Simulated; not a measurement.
# FY, r2SCAN: a self-consistent calculation at fixed positions

Program: an electronic-structure code (development build), plane waves with its own PAW datasets. The cell is a known structure type with other elements put in, then strained and with its atoms displaced. It was generated, and needn't be a real material.

## Input

Lengths are in Å, energies in eV and positions fractional. Keys for the starting density, mixing and convergence are left out.

```yaml
crystal:
  lattice:
    - [-0.039673, 2.737043, 2.686067]
    - [2.663043, -0.030612, 2.677005]
    - [2.5712, 2.636138, 0.061231]
  atoms:
    - { symbol: F, position: [0.5224, 0.494715, 0.492987] }
    - { symbol: "Y", position: [0.992378, 0.008392, 0.035968] }
kpoints:
  mp_grid: { grid: [6, 6, 6], shift: [0.5, 0.0, 0.0] }
magnetization:
  spin_polarized: false
scf:
  occupations: { method: fermi_dirac, width: 0.078 }
  lower_state_search: "off"
hamiltonian:
  pseudopotentials: { kind: paw }
  xc: r2scan
basis:
  ecutwfc: 500
```

## Result

- Free energy: -4670.8038 eV per cell, -2335.4019 eV per atom (its zero depends on the PAW datasets)
- Energy extrapolated to zero smearing: -4670.7822 eV per cell
- Valence electrons: 18
- k-points at the start of the run: 108
- Spin: not polarised

Electrons near each atom are the smooth valence density's integral over a sphere (radii in Å: F 0.96, Y 1.40). The spheres may overlap, only waves up to 11 Å⁻¹ are summed, and the values aren't ionic charges.

| Atom | Electrons |
|---|---|
| F 1 | 6.71 |
| Y 2 | 8.80 |

Long-wave Fourier components of the smooth valence density, as its integral over the cell times exp(-iG·r), in electrons:

| h k l | d, Å | Re | Im |
|---|---|---|---|
| 1 0 0 | 3.130 | 0.00 | 1.05 |
| 0 1 0 | 3.118 | -0.08 | -0.48 |
| 1 1 1 | 3.070 | -0.29 | -0.88 |
| 0 0 1 | 2.977 | -0.44 | -1.41 |
| 1 0 1 | 2.699 | 9.56 | -1.29 |
| 1 1 0 | 2.650 | 9.47 | -0.57 |
| 0 1 1 | 2.634 | 9.27 | -0.82 |
| 1 -1 0 | 1.934 | 6.51 | -0.40 |
| 2 1 1 | 1.917 | 6.36 | -1.26 |
| 1 2 1 | 1.888 | 6.20 | -0.82 |
| 0 1 -1 | 1.866 | 6.14 | 0.39 |
| 1 0 -1 | 1.849 | 5.91 | -0.03 |
| 1 1 2 | 1.840 | 5.77 | -1.12 |
| 2 0 1 | 1.653 | -1.29 | 0.51 |

This state isn't known to be the ground state.
